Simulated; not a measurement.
# Ho2Te2, PBE +U: a self-consistent calculation at fixed positions

Program: an electronic-structure code (development build), plane waves with its own PAW datasets. The cell matches entry 9008649 of the Crystallography Open Database, at 1.000 times its volume per atom.

## Input

Lengths are in Å, energies in eV and positions fractional. Keys for the starting density, mixing and convergence are left out.

```yaml
crystal:
  lattice:
    - [3.02423236, 3.02423236, 6.04846471]
    - [6.04846471, 3.02423236, 3.02423236]
    - [3.02423236, 6.04846471, 3.02423236]
  atoms:
    - { symbol: Ho, position: [0.0, 0.0, 0.0], spin: 4.0 }
    - { symbol: Ho, position: [0.5, 0.5, 0.5], spin: -4.0 }
    - { symbol: Te, position: [0.25, 0.25, 0.25] }
    - { symbol: Te, position: [0.75, 0.75, 0.75] }
kpoints:
  mp_grid: { grid: [5, 5, 5], shift: [0.5, 0.5, 0.5] }
magnetization:
  spin_polarized: true
scf:
  occupations: { method: fermi_dirac, width: 0.072 }
hamiltonian:
  pseudopotentials: { kind: paw }
  xc: pbe
  hubbard: { projectors: atomic, sites: [{ species: Ho, l: f, u_eff: 7.24 }] }
basis:
  ecutwfc: 420
```

## Result

- Free energy: -36603.1187 eV per cell, -9150.7797 eV per atom (its zero depends on the PAW datasets)
- Energy extrapolated to zero smearing: -36603.1147 eV per cell
- Valence electrons: 74
- k-points at the start of the run: 63 (the crystal's symmetry wasn't imposed)
- Spin: collinear
- Total spin moment of the cell: about 0.0 μB

Electrons near each atom are the smooth valence density's integral over a sphere (radii in Å: Ho 1.40, Te 1.40). The spheres may overlap, only waves up to 11 Å⁻¹ are summed, and the values aren't ionic charges. The spin moments are the program's own, from other spheres that don't overlap.

| Atom | Electrons | Spin moment, μB |
|---|---|---|
| Ho 1 | 19.11 | 3.03 |
| Ho 2 | 19.11 | -3.03 |
| Te 3 | 14.37 | 0.00 |
| Te 4 | 14.37 | 0.00 |

Long-wave Fourier components of the smooth valence density, as its integral over the cell times exp(-iG·r), in electrons:

| h k l | d, Å | Re | Im |
|---|---|---|---|
| 2 2 2 | 3.492 | 8.66 | 0.00 |
| 1 1 0 | 3.492 | 8.66 | 0.00 |
| 1 0 1 | 3.492 | 8.66 | 0.00 |
| 0 1 1 | 3.492 | 8.66 | 0.00 |
| 1 1 2 | 3.024 | 46.6 | 0.00 |
| 2 1 1 | 3.024 | 46.6 | 0.00 |
| 1 2 1 | 3.024 | 46.6 | 0.00 |
| 2 3 3 | 2.139 | 33.6 | 0.00 |
| 3 2 3 | 2.139 | 33.6 | 0.00 |
| 3 3 2 | 2.139 | 33.6 | 0.00 |
| 0 1 -1 | 2.139 | 33.6 | 0.00 |
| 1 0 -1 | 2.139 | 33.6 | 0.00 |
| 1 -1 0 | 2.139 | 33.6 | 0.00 |
| 3 3 4 | 1.824 | 6.54 | 0.00 |

This state isn't known to be the ground state. An open f shell has many self-consistent states, and a run often ends in a higher one.
